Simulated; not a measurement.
# PrFeGe3, PBE: a self-consistent calculation at fixed positions

Program: an electronic-structure code (development build), plane waves with its own PAW datasets. The cell is a known structure type with other elements put in, then strained and with its atoms displaced. It was generated, and needn't be a real material.

## Input

Lengths are in Å, energies in eV and positions fractional. Keys for the starting density, mixing and convergence are left out.

```yaml
crystal:
  lattice:
    - [0.054035, 4.460708, 0.060998]
    - [4.325155, 0.054035, -0.118036]
    - [2.324401, 2.187708, -4.78749]
  atoms:
    - { symbol: Pr, position: [0.009009, 0.993101, 0.995139] }
    - { symbol: Fe, position: [0.653371, 0.6614, 0.676447] }
    - { symbol: Ge, position: [0.428007, 0.436664, 0.139364] }
    - { symbol: Ge, position: [0.754177, 0.244992, 0.491067] }
    - { symbol: Ge, position: [0.251563, 0.762005, 0.470901] }
kpoints:
  mp_grid: { grid: [5, 5, 4], shift: [0.5, 0.0, 0.5] }
magnetization:
  spin_polarized: false
scf:
  occupations: { method: fermi_dirac }
  lower_state_search: "off"
hamiltonian:
  pseudopotentials: { kind: paw }
  xc: pbe
basis:
  ecutwfc: 420
```

## Result

- Free energy: -24301.8259 eV per cell, -4860.3652 eV per atom (its zero depends on the PAW datasets)
- Energy extrapolated to zero smearing: -24301.6051 eV per cell
- Valence electrons: 71
- k-points at the start of the run: 50
- Spin: not polarised

Electrons near each atom are the smooth valence density's integral over a sphere (radii in Å: Pr 1.40, Fe 1.40, Ge 1.40). The spheres may overlap, only waves up to 11 Å⁻¹ are summed, and the values aren't ionic charges.

| Atom | Electrons |
|---|---|
| Pr 1 | 10.46 |
| Fe 2 | 16.17 |
| Ge 3 | 13.15 |
| Ge 4 | 13.12 |
| Ge 5 | 13.08 |

Long-wave Fourier components of the smooth valence density, as its integral over the cell times exp(-iG·r), in electrons:

| h k l | d, Å | Re | Im |
|---|---|---|---|
| 0 0 1 | 4.752 | -13.1 | 0.85 |
| 1 0 0 | 4.082 | -9.57 | 5.59 |
| 0 1 1 | 4.018 | -8.82 | -5.56 |
| 1 0 1 | 3.991 | -10.3 | -7.42 |
| 0 1 0 | 3.852 | -8.31 | 7.16 |
| 1 1 1 | 3.143 | 7.85 | -1.09 |
| 1 -1 0 | 3.063 | 7.51 | 0.46 |
| 1 -1 -1 | 2.648 | 23.4 | -5.19 |
| 1 1 2 | 2.646 | 22.4 | 5.92 |
| 0 1 2 | 2.626 | 11.8 | 7.92 |
| 1 0 -1 | 2.619 | 13.7 | -7.62 |
| 1 1 0 | 2.598 | 23.7 | -3.69 |
| 1 0 2 | 2.547 | 14.4 | 8.53 |
| 1 -1 1 | 2.507 | 21.9 | 4.32 |

This state isn't known to be the ground state.
